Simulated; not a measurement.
# Cs2Np2Cu2S6, r2SCAN +U: a self-consistent calculation at fixed positions

Program: an electronic-structure code (development build), plane waves with its own PAW datasets. The cell is a known structure type with other elements put in, at an estimated volume. It was generated, and needn't be a real material.

## Input

Lengths are in Å, energies in eV and positions fractional. Keys for the starting density, mixing and convergence are left out.

```yaml
crystal:
  lattice:
    - [3.979325, 0.0, 0.0]
    - [1.989662, -7.578797, 0.0]
    - [0.0, 0.0, -10.292108]
  atoms:
    - { symbol: Cs, position: [0.74208, 0.51584, 0.75] }
    - { symbol: Cs, position: [0.25792, 0.48416, 0.25] }
    - { symbol: Np, position: [0.0, 0.0, 0.0] }
    - { symbol: Np, position: [0.0, 0.0, 0.5] }
    - { symbol: Cu, position: [0.46548, 0.06904, 0.75] }
    - { symbol: Cu, position: [0.53452, 0.93096, 0.25] }
    - { symbol: S, position: [0.38121, 0.23758, 0.94283] }
    - { symbol: S, position: [0.61879, 0.76242, 0.44283] }
    - { symbol: S, position: [0.61879, 0.76242, 0.05717] }
    - { symbol: S, position: [0.38121, 0.23758, 0.55717] }
    - { symbol: S, position: [0.05695, 0.8861, 0.75] }
    - { symbol: S, position: [0.94305, 0.1139, 0.25] }
kpoints:
  mp_grid: { grid: [5, 3, 2], shift: [0.0, 0.5, 0.5] }
magnetization:
  spin_polarized: false
scf:
  occupations: { method: fermi_dirac }
hamiltonian:
  pseudopotentials: { kind: paw }
  xc: r2scan
  hubbard:
    projectors: all-electron-ortho-atomic
    sites:
      - { species: Cu, l: d, u_eff: 1.16 }
      - { species: Np, l: f, u_eff: 2.62 }
basis:
  ecutwfc: 500
```

## Result

- Free energy: -59224.2809 eV per cell, -4935.3567 eV per atom (its zero depends on the PAW datasets)
- Energy extrapolated to zero smearing: -59224.2094 eV per cell
- Valence electrons: 122
- k-points at the start of the run: 15 (the crystal's symmetry wasn't imposed)
- Spin: not polarised

Electrons near each atom are the smooth valence density's integral over a sphere (radii in Å: Cs 1.40, Np 1.40, Cu 1.40, S 1.32). The spheres may overlap, only waves up to 11 Å⁻¹ are summed, and the values aren't ionic charges.

| Atom | Electrons |
|---|---|
| Cs 1 | 6.71 |
| Cs 2 | 6.71 |
| Np 3 | 11.97 |
| Np 4 | 11.97 |
| Cu 5 | 18.63 |
| Cu 6 | 18.63 |
| S 7 | 5.40 |
| S 8 | 5.40 |
| S 9 | 5.40 |
| S 10 | 5.40 |
| S 11 | 5.47 |
| S 12 | 5.47 |

Eigenvalues of the Hubbard occupation matrices (for one spin):

- Np 3 5f: 0.02 0.02 0.04 0.11 0.12 0.67 1.00
- Np 4 5f: 0.02 0.02 0.04 0.11 0.12 0.67 1.00
- Cu 5 3d: 0.97 0.97 0.98 0.98 0.99
- Cu 6 3d: 0.97 0.97 0.98 0.98 0.99

Long-wave Fourier components of the smooth valence density, as the integral over the cell of the density times exp(-iG·r), in electrons:

| h k l | d, Å | Re | Im |
|---|---|---|---|
| 0 1 0 | 7.579 | 53.5 | 0.00 |
| 0 1 1 | 6.103 | 14.0 | 0.00 |
| 0 1 -1 | 6.103 | -14.0 | 0.00 |
| 0 0 2 | 5.146 | -19.8 | 0.00 |
| 0 1 2 | 4.257 | -6.20 | 0.00 |
| 0 1 -2 | 4.257 | -6.20 | 0.00 |
| 1 0 0 | 3.849 | -18.5 | 0.00 |
| 1 1 0 | 3.849 | -18.5 | 0.00 |
| 0 2 0 | 3.789 | 32.6 | 0.00 |
| 1 0 1 | 3.605 | 4.28 | 0.00 |
| 1 0 -1 | 3.605 | -4.27 | 0.00 |
| 1 1 1 | 3.605 | -4.28 | 0.00 |
| 1 1 -1 | 3.605 | 4.27 | 0.00 |
| 0 2 1 | 3.556 | 19.4 | 0.00 |

This state isn't known to be the ground state.
